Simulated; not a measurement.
# Pb2Tl4Zr3Se8P2H2O6, PBE: a self-consistent calculation at fixed positions

Program: an electronic-structure code (development build), plane waves with its own PAW datasets. The cell is a stack of two films. It was generated, and needn't be a real material.

## Input

Lengths are in Å, energies in eV and positions fractional. Keys for the starting density, mixing and convergence are left out.

```yaml
crystal:
  lattice:
    - [8.54627, -0.222536, -0.283431]
    - [2.197938, 7.930275, 0.061574]
    - [-0.302994, 0.164411, 9.014314]
  atoms:
    - { symbol: Pb, position: [0.16589, 0.678408, 0.553335] }
    - { symbol: Pb, position: [0.242537, 0.664858, 0.040331] }
    - { symbol: Tl, position: [0.132668, 0.206572, 0.560596] }
    - { symbol: Tl, position: [0.881359, 0.488658, 0.19273] }
    - { symbol: Tl, position: [0.229583, 0.16608, 0.022048] }
    - { symbol: Tl, position: [0.498337, 0.845568, 0.402808] }
    - { symbol: Zr, position: [0.871624, 0.997066, 0.227928] }
    - { symbol: Zr, position: [0.513601, 0.350685, 0.386337] }
    - { symbol: Se, position: [0.808495, 0.248814, 0.437009] }
    - { symbol: Se, position: [0.475825, 0.162738, 0.651534] }
    - { symbol: Se, position: [0.57579, 0.102023, 0.165915] }
    - { symbol: Se, position: [0.476307, 0.562195, 0.62457] }
    - { symbol: Se, position: [0.170058, 0.924955, 0.299132] }
    - { symbol: Se, position: [0.820216, 0.791799, 0.442424] }
    - { symbol: Se, position: [0.219362, 0.423833, 0.304768] }
    - { symbol: Se, position: [0.546069, 0.543539, 0.172129] }
    - { symbol: P, position: [0.774355, 0.279514, 0.773223] }
    - { symbol: P, position: [0.193548, 0.379922, 0.880365] }
    - { symbol: Zr, position: [0.969003, 0.838222, 0.827968] }
    - { symbol: H, position: [0.471855, 0.990029, 0.925935] }
    - { symbol: H, position: [0.078241, 0.263554, 0.940283] }
    - { symbol: O, position: [0.861491, 0.115073, 0.781202] }
    - { symbol: O, position: [0.198375, 0.880828, 0.909821] }
    - { symbol: O, position: [0.687225, 0.38113, 0.87393] }
    - { symbol: O, position: [0.053323, 0.549006, 0.869601] }
    - { symbol: O, position: [0.75591, 0.766219, 0.754493] }
    - { symbol: O, position: [0.26518, 0.27594, 0.787465] }
kpoints:
  mp_grid: { grid: [2, 3, 2], shift: [0.5, 0.0, 0.5] }
magnetization:
  spin_polarized: false
scf:
  occupations: { method: gaussian, width: 0.0956 }
  lower_state_search: "off"
hamiltonian:
  pseudopotentials: { kind: paw }
  xc: pbe
basis:
  ecutwfc: 420
```

## Result

- Free energy: -130830.4266 eV per cell, -4845.5714 eV per atom (its zero depends on the PAW datasets)
- Energy extrapolated to zero smearing: -130830.3992 eV per cell
- Valence electrons: 292
- k-points at the start of the run: 6
- Spin: not polarised

Electrons near each atom are the smooth valence density's integral over a sphere (radii in Å: Pb 1.40, Tl 1.40, Zr 1.40, Se 1.40, P 1.39, H 0.66, O 0.95). The spheres may overlap, only waves up to 11 Å⁻¹ are summed, and the values aren't ionic charges.

| Atom | Electrons |
|---|---|
| Pb 1 | 11.98 |
| Pb 2 | 12.14 |
| Tl 3 | 11.25 |
| Tl 4 | 11.20 |
| Tl 5 | 11.79 |
| Tl 6 | 11.22 |
| Zr 7 | 10.03 |
| Zr 8 | 10.11 |
| Se 9 | 15.12 |
| Se 10 | 14.79 |
| Se 11 | 15.04 |
| Se 12 | 14.93 |
| Se 13 | 15.07 |
| Se 14 | 14.96 |
| Se 15 | 15.09 |
| Se 16 | 15.07 |
| P 17 | 8.72 |
| P 18 | 8.93 |
| Zr 19 | 9.95 |
| H 20 | 0.45 |
| H 21 | 0.86 |
| O 22 | 6.04 |
| O 23 | 5.62 |
| O 24 | 5.95 |
| O 25 | 5.78 |
| O 26 | 5.42 |
| O 27 | 6.22 |

Long-wave Fourier components of the smooth valence density, as its integral over the cell times exp(-iG·r), in electrons:

| h k l | d, Å | Re | Im |
|---|---|---|---|
| 0 0 1 | 8.995 | -27.8 | -29.1 |
| 1 0 0 | 8.278 | -5.08 | -16.6 |
| 0 1 0 | 7.981 | -7.06 | -12.2 |
| 1 1 0 | 6.604 | 20.0 | 28.4 |
| 1 0 -1 | 6.327 | 4.58 | -21.5 |
| 0 1 1 | 6.072 | 1.89 | 0.30 |
| 1 0 1 | 5.881 | 16.9 | -6.94 |
| 0 1 -1 | 5.874 | -5.37 | 0.46 |
| 1 1 -1 | 5.404 | 3.63 | 3.48 |
| 1 1 1 | 5.247 | -10.1 | -11.5 |
| 1 -1 0 | 5.154 | 11.8 | -7.37 |
| 1 -1 -1 | 4.607 | -16.1 | -21.3 |
| 0 0 2 | 4.498 | -17.2 | 6.52 |
| 1 -1 1 | 4.348 | -2.90 | -4.23 |

This state isn't known to be the ground state.
